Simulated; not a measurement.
# Mn2F4, r2SCAN +U: a self-consistent calculation at fixed positions

Program: an electronic-structure code (development build), plane waves with its own PAW datasets. The cell is a known structure type with other elements put in, at an estimated volume. It was generated, and needn't be a real material.

## Input

Lengths are in Å, energies in eV and positions fractional. Keys for the starting density, mixing and convergence are left out.

```yaml
crystal:
  lattice:
    - [5.00083302, 0.0, 0.0]
    - [0.0, 5.00083302, 0.0]
    - [0.0, 0.0, 3.28730597]
  atoms:
    - { symbol: Mn, position: [0.0, 0.0, 0.0], spin: 5.0 }
    - { symbol: Mn, position: [0.5, 0.5, 0.5], spin: -5.0 }
    - { symbol: F, position: [0.304, 0.304, 0.0] }
    - { symbol: F, position: [0.696, 0.696, 0.0] }
    - { symbol: F, position: [0.804, 0.196, 0.5] }
    - { symbol: F, position: [0.196, 0.804, 0.5] }
kpoints:
  mp_grid: { grid: [4, 4, 6], shift: [0.0, 0.0, 0.0] }
magnetization:
  spin_polarized: true
scf:
  occupations: { method: fermi_dirac, width: 0.041 }
hamiltonian:
  pseudopotentials: { kind: paw }
  xc: r2scan
  hubbard:
    projectors: all-electron-ortho-atomic
    sites: [{ species: Mn, l: d, u_eff: 1.67 }]
basis:
  ecutwfc: 500
```

## Result

- Free energy: -11052.3537 eV per cell, -1842.0590 eV per atom (its zero depends on the PAW datasets)
- Energy extrapolated to zero smearing: -11052.3537 eV per cell
- Valence electrons: 58
- k-points at the start of the run: 28
- Spin: collinear
- Total spin moment of the cell: about 0.0 μB

Electrons near each atom are the smooth valence density's integral over a sphere (radii in Å: Mn 1.40, F 0.96). The spheres may overlap, only waves up to 11 Å⁻¹ are summed, and the values aren't ionic charges. The spin moments are the program's own, from other spheres that don't overlap.

| Atom | Electrons | Spin moment, μB |
|---|---|---|
| Mn 1 | 13.94 | 4.30 |
| Mn 2 | 13.94 | -4.30 |
| F 3 | 6.75 | -0.03 |
| F 4 | 6.75 | -0.03 |
| F 5 | 6.75 | 0.03 |
| F 6 | 6.75 | 0.03 |

Long-wave Fourier components of the smooth valence density, as its integral over the cell times exp(-iG·r), in electrons:

| h k l | d, Å | Re | Im |
|---|---|---|---|
| 1 1 0 | 3.536 | 24.9 | 0.00 |
| 1 -1 0 | 3.536 | 24.9 | 0.00 |
| 0 1 1 | 2.747 | 12.6 | 0.00 |
| 0 1 -1 | 2.747 | 12.6 | 0.00 |
| 1 0 1 | 2.747 | 12.6 | 0.00 |
| 1 0 -1 | 2.747 | 12.6 | 0.00 |
| 0 2 0 | 2.500 | 3.17 | 0.00 |
| 2 0 0 | 2.500 | 3.17 | 0.00 |
| 1 1 1 | 2.408 | -17.0 | 0.00 |
| 1 1 -1 | 2.408 | -17.0 | 0.00 |
| 1 -1 1 | 2.408 | 17.0 | 0.00 |
| 1 -1 -1 | 2.408 | 17.0 | 0.00 |
| 1 2 0 | 2.236 | 10.6 | 0.00 |
| 1 -2 0 | 2.236 | -10.6 | 0.00 |

This state isn't known to be the ground state.
